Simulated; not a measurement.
# TeCs2Br6, a composed functional: a self-consistent calculation at fixed positions

Program: an electronic-structure code (development build), plane waves with its own PAW datasets. The cell is a known structure type with other elements put in, at an estimated volume. It was generated, and needn't be a real material.

## Input

Lengths are in Å, energies in eV and positions fractional. Keys for the starting density, mixing and convergence are left out.

```yaml
crystal:
  lattice:
    - [0.0, 5.412036, 5.412036]
    - [5.412036, 0.0, 5.412036]
    - [5.412036, 5.412036, 0.0]
  atoms:
    - { symbol: Te, position: [0.0, 0.0, 0.0] }
    - { symbol: Cs, position: [0.25, 0.25, 0.25] }
    - { symbol: Cs, position: [0.75, 0.75, 0.75] }
    - { symbol: Br, position: [0.755, 0.245, 0.245] }
    - { symbol: Br, position: [0.245, 0.755, 0.245] }
    - { symbol: Br, position: [0.245, 0.755, 0.755] }
    - { symbol: Br, position: [0.755, 0.245, 0.755] }
    - { symbol: Br, position: [0.245, 0.245, 0.755] }
    - { symbol: Br, position: [0.755, 0.755, 0.245] }
kpoints:
  mp_grid: { grid: [3, 3, 3], shift: [0.0, 0.0, 0.0] }
magnetization:
  spin_polarized: false
scf:
  occupations: { method: fermi_dirac }
  lower_state_search: "off"
hamiltonian:
  pseudopotentials: { kind: paw }
  xc:
    exchange: { pbe: { weight: 1.0, kappa: 0.846, mu: 0.1333 } }
    correlation: lyp
basis:
  ecutwfc: 420
```

## Result

- Free energy: -34482.7575 eV per cell, -3831.4175 eV per atom (its zero depends on the PAW datasets)
- Energy extrapolated to zero smearing: -34482.7575 eV per cell
- Valence electrons: 76
- k-points at the start of the run: 4
- Spin: not polarised

Electrons near each atom are the smooth valence density's integral over a sphere (radii in Å: Te 1.40, Cs 1.40, Br 1.40). The spheres may overlap, only waves up to 11 Å⁻¹ are summed, and the values aren't ionic charges.

| Atom | Electrons |
|---|---|
| Te 1 | 13.94 |
| Cs 2 | 6.67 |
| Cs 3 | 6.67 |
| Br 4 | 6.07 |
| Br 5 | 6.07 |
| Br 6 | 6.07 |
| Br 7 | 6.07 |
| Br 8 | 6.07 |
| Br 9 | 6.07 |

Long-wave Fourier components of the smooth valence density, as its integral over the cell times exp(-iG·r), in electrons:

| h k l | d, Å | Re | Im |
|---|---|---|---|
| 0 0 1 | 6.249 | 14.7 | 0.00 |
| 0 1 0 | 6.249 | 14.7 | 0.00 |
| 1 0 0 | 6.249 | 14.7 | 0.00 |
| 1 1 1 | 6.249 | 14.7 | 0.00 |
| 0 1 1 | 5.412 | 11.4 | 0.00 |
| 1 0 1 | 5.412 | 11.4 | 0.00 |
| 1 1 0 | 5.412 | 11.4 | 0.00 |
| 0 1 -1 | 3.827 | 11.6 | 0.00 |
| 1 0 -1 | 3.827 | 11.6 | 0.00 |
| 1 1 2 | 3.827 | 11.6 | 0.00 |
| 1 2 1 | 3.827 | 11.6 | 0.00 |
| 1 -1 0 | 3.827 | 11.6 | 0.00 |
| 2 1 1 | 3.827 | 11.6 | 0.00 |
| 0 1 2 | 3.264 | 9.65 | 0.00 |

This state isn't known to be the ground state.
